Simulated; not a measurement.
# O6EuTa2, r2SCAN: a self-consistent calculation at fixed positions

Program: an electronic-structure code (development build), plane waves with its own PAW datasets. The cell is a slab in vacuum. It was generated, and needn't be a real material.

## Input

Lengths are in Å, energies in eV and positions fractional. Keys for the starting density, mixing and convergence are left out.

```yaml
crystal:
  lattice:
    - [3.912153, 0.0, 0.0]
    - [-0.021273, -3.860588, 0.0]
    - [0.0, 0.0, 23.06312461]
  atoms:
    - { symbol: O, position: [0.500156, 0.996698, 0.3685537] }
    - { symbol: O, position: [0.486646, 0.991694, 0.5559543] }
    - { symbol: O, position: [0.493686, 0.496896, 0.46296452] }
    - { symbol: O, position: [0.48836, 0.496326, 0.6314463] }
    - { symbol: Eu, position: [0.986534, 0.009483, 0.62964776] }
    - { symbol: O, position: [0.015487, 0.503311, 0.37129186] }
    - { symbol: O, position: [5.9e-05, 0.498645, 0.55579291] }
    - { symbol: Ta, position: [0.501681, 0.488269, 0.38132878] }
    - { symbol: Ta, position: [0.499506, 0.49527, 0.54327291] }
kpoints:
  mp_grid: { grid: [5, 5, 1], shift: [0.0, 0.5, 0.0] }
magnetization:
  spin_polarized: false
scf:
  occupations: { method: fermi_dirac }
hamiltonian:
  pseudopotentials: { kind: paw }
  xc: r2scan
efield:
  axis: 3
  dipole_correction: true
basis:
  ecutwfc: 500
```

## Result

- Free energy: -32083.7243 eV per cell, -3564.8583 eV per atom (its zero depends on the PAW datasets)
- Energy extrapolated to zero smearing: -32083.6438 eV per cell
- Valence electrons: 79
- k-points at the start of the run: 13
- Spin: not polarised

Electrons near each atom are the smooth valence density's integral over a sphere (radii in Å: O 0.95, Eu 1.40, Ta 1.40). The spheres may overlap, only waves up to 11 Å⁻¹ are summed, and the values aren't ionic charges.

| Atom | Electrons |
|---|---|
| O 1 | 5.80 |
| O 2 | 5.88 |
| O 3 | 5.89 |
| O 4 | 5.69 |
| Eu 5 | 14.69 |
| O 6 | 5.79 |
| O 7 | 5.86 |
| Ta 8 | 11.82 |
| Ta 9 | 12.16 |

Long-wave Fourier components of the smooth valence density, as its integral over the cell times exp(-iG·r), in electrons:

| h k l | d, Å | Re | Im |
|---|---|---|---|
| 0 0 1 | 23.063 | -62.5 | 5.35 |
| 0 0 2 | 11.532 | 23.6 | -9.31 |
| 0 0 3 | 7.688 | 14.2 | 11.7 |
| 0 0 4 | 5.766 | -31.0 | -13.0 |
| 0 0 5 | 4.613 | 22.8 | 13.6 |
| 1 0 0 | 3.912 | -14.9 | -0.50 |
| 0 1 0 | 3.861 | -14.7 | -1.31 |
| 1 0 1 | 3.857 | 13.5 | 9.40 |
| 1 0 -1 | 3.857 | 14.7 | -8.37 |
| 0 0 6 | 3.844 | -1.56 | -13.2 |
| 0 1 1 | 3.808 | 14.4 | 9.62 |
| 0 1 -1 | 3.808 | 13.8 | -7.70 |
| 1 0 2 | 3.705 | -11.0 | -12.5 |
| 1 0 -2 | 3.705 | -12.7 | 11.4 |

This state isn't known to be the ground state.
